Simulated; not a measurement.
# S6Si2Hg2, revPBE with spin-orbit coupling: a self-consistent calculation at fixed positions

Program: an electronic-structure code (development build), plane waves with its own PAW datasets. The cell is a known structure type with other elements put in, then strained and with its atoms displaced. It was generated, and needn't be a real material.

## Input

Lengths are in Å, energies in eV and positions fractional. Keys for the starting density, mixing and convergence are left out.

```yaml
crystal:
  lattice:
    - [6.389582, -0.077022, 0.040634]
    - [-3.184707, 5.590028, -0.00247]
    - [-1.902658, -1.942738, 6.698666]
  atoms:
    - { symbol: S, position: [0.069258, 0.324859, 0.187493] }
    - { symbol: S, position: [0.921819, 0.668318, 0.820437] }
    - { symbol: S, position: [0.305222, 0.248887, 0.742058] }
    - { symbol: S, position: [0.716603, 0.781264, 0.279934] }
    - { symbol: S, position: [0.502208, 0.150087, 0.276794] }
    - { symbol: S, position: [0.474915, 0.846072, 0.698307] }
    - { symbol: Si, position: [0.450972, 0.442933, 0.33568] }
    - { symbol: Si, position: [0.559376, 0.582642, 0.680947] }
    - { symbol: Hg, position: [0.893702, 0.279972, 0.66267] }
    - { symbol: Hg, position: [0.116041, 0.742319, 0.340651] }
kpoints:
  mp_grid: { grid: [4, 4, 3], shift: [0.0, 0.5, 0.5] }
magnetization:
  noncollinear: true
  spin_orbit: true
scf:
  occupations: { method: fermi_dirac }
hamiltonian:
  pseudopotentials: { kind: paw_fr }
  xc: revpbe
basis:
  ecutwfc: 420
```

## Result

- Free energy: -34433.4499 eV per cell, -3443.3450 eV per atom (its zero depends on the PAW datasets)
- Energy extrapolated to zero smearing: -34433.3612 eV per cell
- Valence electrons: 84
- k-points at the start of the run: 24
- Spin: spinor wavefunctions, with every site's spin moment under 0.01 μB

Electrons near each atom are the smooth valence density's integral over a sphere (radii in Å: S 1.32, Si 1.40, Hg 1.40). The spheres may overlap, only waves up to 11 Å⁻¹ are summed, and the values aren't ionic charges.

| Atom | Electrons |
|---|---|
| S 1 | 5.33 |
| S 2 | 5.40 |
| S 3 | 5.26 |
| S 4 | 5.25 |
| S 5 | 5.32 |
| S 6 | 5.39 |
| Si 7 | 4.07 |
| Si 8 | 4.29 |
| Hg 9 | 18.43 |
| Hg 10 | 18.45 |

Long-wave Fourier components of the smooth valence density, as its integral over the cell times exp(-iG·r), in electrons:

| h k l | d, Å | Re | Im |
|---|---|---|---|
| 0 0 1 | 6.717 | -21.4 | 0.12 |
| 1 -1 0 | 5.537 | -17.2 | -0.87 |
| 0 1 0 | 5.332 | -6.74 | 0.52 |
| 1 0 0 | 5.151 | 17.5 | -0.89 |
| 1 0 -1 | 5.049 | 8.27 | 0.33 |
| 0 1 -1 | 4.891 | -19.4 | 1.51 |
| 1 -1 -1 | 4.487 | 24.8 | 0.59 |
| 1 -1 1 | 4.086 | -3.53 | -1.00 |
| 0 1 1 | 3.705 | 19.3 | -3.80 |
| 1 0 1 | 3.525 | -18.0 | 0.45 |
| 1 0 -2 | 3.428 | -17.2 | -0.11 |
| 0 0 2 | 3.358 | -28.7 | 0.58 |
| 0 1 -2 | 3.283 | 27.0 | -0.05 |
| 1 -2 0 | 3.197 | -18.5 | -1.51 |

This state isn't known to be the ground state.
